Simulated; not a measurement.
# SrF3Co, a composed functional: a self-consistent calculation at fixed positions

Program: an electronic-structure code (development build), plane waves with its own PAW datasets. The cell is a crystal's, with a point defect. It was generated, and needn't be a real material.

## Input

Lengths are in Å, energies in eV and positions fractional. Keys for the starting density, mixing and convergence are left out.

```yaml
crystal:
  lattice:
    - [3.997237, 0.01474, 0.000373]
    - [0.01474, 4.014968, 0.01091]
    - [0.000373, 0.01091, 4.025713]
  atoms:
    - { symbol: Sr, position: [0.931699, 0.014628, 0.018965] }
    - { symbol: F, position: [0.970198, 0.579524, 0.516164] }
    - { symbol: F, position: [0.524482, 0.018952, 0.483209] }
    - { symbol: F, position: [0.479909, 0.500764, 0.004279] }
    - { symbol: Co, position: [0.487967, 0.473131, 0.470986], spin: 3.0 }
kpoints:
  mp_grid: { grid: [3, 3, 3], shift: [0, 0, 0] }
magnetization:
  spin_polarized: true
scf:
  occupations: { method: methfessel_paxton, width: 0.0177 }
hamiltonian:
  pseudopotentials: { kind: paw }
  xc:
    exchange: pbe
    correlation: pbe
    exx: { coeff: 0.492, omega: 0.156 }
basis:
  ecutwfc: 420
```

## Result

The hybrid ran on the mesh above. Its free energy and density were then corrected to a 5×5×5 mesh, by adding the change that a PBE run showed between the two meshes.

- Free energy: -11101.7427 eV per cell, -2220.3485 eV per atom (its zero depends on the PAW datasets)
- Valence electrons: 48
- k-points at the start of the run: 14
- Spin: collinear
- Total spin moment of the cell: about 2.0 μB

Electrons near each atom are the smooth valence density's integral over a sphere (radii in Å: Sr 1.40, F 0.96, Co 1.39). The spheres may overlap, only waves up to 11 Å⁻¹ are summed, and the values aren't ionic charges. The spin moments are the program's own, from other spheres that don't overlap.

| Atom | Electrons | Spin moment, μB |
|---|---|---|
| Sr 1 | 7.91 | 0.00 |
| F 2 | 6.82 | 0.03 |
| F 3 | 6.86 | 0.02 |
| F 4 | 6.84 | 0.03 |
| Co 5 | 17.29 | 1.75 |

Long-wave Fourier components of the smooth valence density, as its integral over the cell times exp(-iG·r), in electrons:

| h k l | d, Å | Re | Im |
|---|---|---|---|
| 0 0 1 | 4.026 | -14.2 | -3.52 |
| 0 1 0 | 4.015 | -13.6 | -0.68 |
| 1 0 0 | 3.997 | -15.0 | 2.80 |
| 0 1 1 | 2.850 | 9.57 | 0.55 |
| 1 1 0 | 2.843 | 11.2 | 8.29 |
| 1 0 1 | 2.837 | 10.8 | 3.25 |
| 1 0 -1 | 2.836 | 10.8 | -2.82 |
| 0 1 -1 | 2.835 | 11.1 | -1.05 |
| 1 -1 0 | 2.822 | 11.9 | -1.55 |
| 1 1 1 | 2.327 | 6.67 | -6.15 |
| 1 1 -1 | 2.318 | 5.40 | -1.32 |
| 1 -1 -1 | 2.315 | 4.48 | 8.30 |
| 1 -1 1 | 2.307 | 5.10 | 3.65 |
| 0 0 2 | 2.013 | 23.4 | 2.81 |

This state isn't known to be the ground state.
